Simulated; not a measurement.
# TeIBi, a composed functional: a self-consistent calculation at fixed positions

Program: an electronic-structure code (development build), plane waves with its own PAW datasets. The cell matches entry 1523008 of the Crystallography Open Database, at 1.032 times its volume per atom.

## Input

Lengths are in Å, energies in eV and positions fractional. Keys for the starting density, mixing and convergence are left out.

```yaml
crystal:
  lattice:
    - [4.3912, 0.0, 0.0]
    - [-2.1956, 3.802894, 0.0]
    - [0.0, 0.0, 6.906086]
  atoms:
    - { symbol: Te, position: [0.6667, 0.3333, 0.4227] }
    - { symbol: I, position: [0.3333, 0.6667, 0.7214] }
    - { symbol: Bi, position: [0.0, 0.0, 0.0] }
kpoints:
  mp_grid: { grid: [3, 3, 2], shift: [0, 0, 0] }
magnetization:
  spin_polarized: false
scf:
  occupations: { method: fermi_dirac }
hamiltonian:
  pseudopotentials: { kind: paw }
  xc:
    exchange: hjs_pbesol
    correlation: pbesol
    exx: { coeff: 0.343, omega: 0.26 }
basis:
  ecutwfc: 420
```

## Result

The hybrid ran on the mesh above. Its free energy and density were then corrected to a 5×5×3 mesh, by adding the change that a PBEsol run showed between the two meshes.

- Free energy: -26704.5274 eV per cell, -8901.5091 eV per atom (its zero depends on the PAW datasets)
- Valence electrons: 48
- k-points at the start of the run: 8
- Spin: not polarised

Electrons near each atom are the smooth valence density's integral over a sphere (radii in Å: Te 1.40, I 1.40, Bi 1.40). The spheres may overlap, only waves up to 11 Å⁻¹ are summed, and the values aren't ionic charges.

| Atom | Electrons |
|---|---|
| Te 1 | 13.92 |
| I 2 | 14.97 |
| Bi 3 | 12.56 |

Long-wave Fourier components of the smooth valence density, as its integral over the cell times exp(-iG·r), in electrons:

| h k l | d, Å | Re | Im |
|---|---|---|---|
| 0 0 1 | 6.906 | -2.45 | 8.11 |
| 1 0 0 | 3.803 | -1.89 | -0.68 |
| 0 1 0 | 3.803 | -1.89 | 0.68 |
| 1 -1 0 | 3.803 | -1.91 | 0.68 |
| 0 0 2 | 3.453 | 4.34 | 4.85 |
| 1 0 1 | 3.331 | 27.5 | -9.11 |
| 1 0 -1 | 3.331 | 0.68 | -3.13 |
| 0 1 1 | 3.331 | 0.68 | 3.13 |
| 0 1 -1 | 3.331 | 27.5 | 9.11 |
| 1 -1 1 | 3.331 | 0.69 | 3.13 |
| 1 -1 -1 | 3.331 | 27.5 | 9.11 |
| 0 1 2 | 2.556 | 16.6 | -12.7 |
| 0 1 -2 | 2.556 | 0.01 | -9.19 |
| 1 0 2 | 2.556 | 0.01 | 9.19 |

This state isn't known to be the ground state.
